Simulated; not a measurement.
# O8Li2K4Bi2, PBE: a self-consistent calculation at fixed positions

Program: an electronic-structure code (development build), plane waves with its own PAW datasets. The cell is a known structure type with other elements put in, then strained and with its atoms displaced. It was generated, and needn't be a real material.

## Input

Lengths are in Å, energies in eV and positions fractional. Keys for the starting density, mixing and convergence are left out.

```yaml
crystal:
  lattice:
    - [4.334038, 4.083219, -0.069175]
    - [4.346403, -4.096561, 0.025405]
    - [0.070806, 0.091869, -8.000965]
  atoms:
    - { symbol: O, position: [0.108722, 0.095517, 0.837032] }
    - { symbol: O, position: [0.904029, 0.903746, 0.16866] }
    - { symbol: O, position: [0.292331, 0.282096, 0.533714] }
    - { symbol: O, position: [0.719839, 0.72528, 0.463008] }
    - { symbol: O, position: [0.217162, 0.557505, 0.825651] }
    - { symbol: O, position: [0.427945, 0.77954, 0.17242] }
    - { symbol: O, position: [0.797831, 0.430303, 0.162] }
    - { symbol: O, position: [0.567654, 0.194683, 0.814487] }
    - { symbol: Li, position: [0.195554, 0.80136, 0.000505] }
    - { symbol: Li, position: [0.80905, 0.181603, 0.001065] }
    - { symbol: K, position: [0.197023, 0.791082, 0.497359] }
    - { symbol: K, position: [0.787056, 0.221453, 0.50098] }
    - { symbol: Bi, position: [0.717398, 0.698, 0.248115] }
    - { symbol: Bi, position: [0.283889, 0.284211, 0.755716] }
    - { symbol: K, position: [0.30392, 0.290576, 0.184297] }
    - { symbol: K, position: [0.711869, 0.691558, 0.824464] }
kpoints:
  mp_grid: { grid: [3, 3, 3], shift: [0.0, 0.5, 0.0] }
magnetization:
  spin_polarized: false
scf:
  occupations: { method: fermi_dirac }
  lower_state_search: "off"
hamiltonian:
  pseudopotentials: { kind: paw }
  xc: pbe
basis:
  ecutwfc: 420
```

## Result

- Free energy: -35885.9851 eV per cell, -2242.8741 eV per atom (its zero depends on the PAW datasets)
- Energy extrapolated to zero smearing: -35885.9851 eV per cell
- Valence electrons: 120
- k-points at the start of the run: 14
- Spin: not polarised

Electrons near each atom are the smooth valence density's integral over a sphere (radii in Å: O 0.95, Li 1.40, K 1.40, Bi 1.40). The spheres may overlap, only waves up to 11 Å⁻¹ are summed, and the values aren't ionic charges.

| Atom | Electrons |
|---|---|
| O 1 | 5.93 |
| O 2 | 5.79 |
| O 3 | 5.82 |
| O 4 | 5.87 |
| O 5 | 5.88 |
| O 6 | 5.73 |
| O 7 | 5.84 |
| O 8 | 5.79 |
| Li 9 | 3.04 |
| Li 10 | 3.00 |
| K 11 | 7.83 |
| K 12 | 7.83 |
| Bi 13 | 14.83 |
| Bi 14 | 15.24 |
| K 15 | 7.81 |
| K 16 | 7.81 |

Long-wave Fourier components of the smooth valence density, as its integral over the cell times exp(-iG·r), in electrons:

| h k l | d, Å | Re | Im |
|---|---|---|---|
| 0 0 1 | 7.999 | 2.14 | -0.09 |
| 0 1 0 | 5.962 | -6.06 | -0.73 |
| 1 0 0 | 5.942 | -4.38 | -0.17 |
| 1 0 1 | 4.831 | 22.9 | -0.85 |
| 0 1 -1 | 4.797 | -23.8 | -0.66 |
| 0 1 1 | 4.764 | 22.9 | 1.17 |
| 1 0 -1 | 4.711 | -22.6 | 0.20 |
| 1 1 0 | 4.340 | -14.7 | -0.03 |
| 1 -1 0 | 4.089 | 26.2 | -2.86 |
| 0 0 2 | 3.999 | -18.6 | 0.41 |
| 1 1 1 | 3.837 | -13.3 | -2.87 |
| 1 1 -1 | 3.792 | 13.3 | -0.23 |
| 1 -1 1 | 3.675 | 1.35 | 0.60 |
| 1 -1 -1 | 3.607 | 2.39 | 1.35 |

This state isn't known to be the ground state.
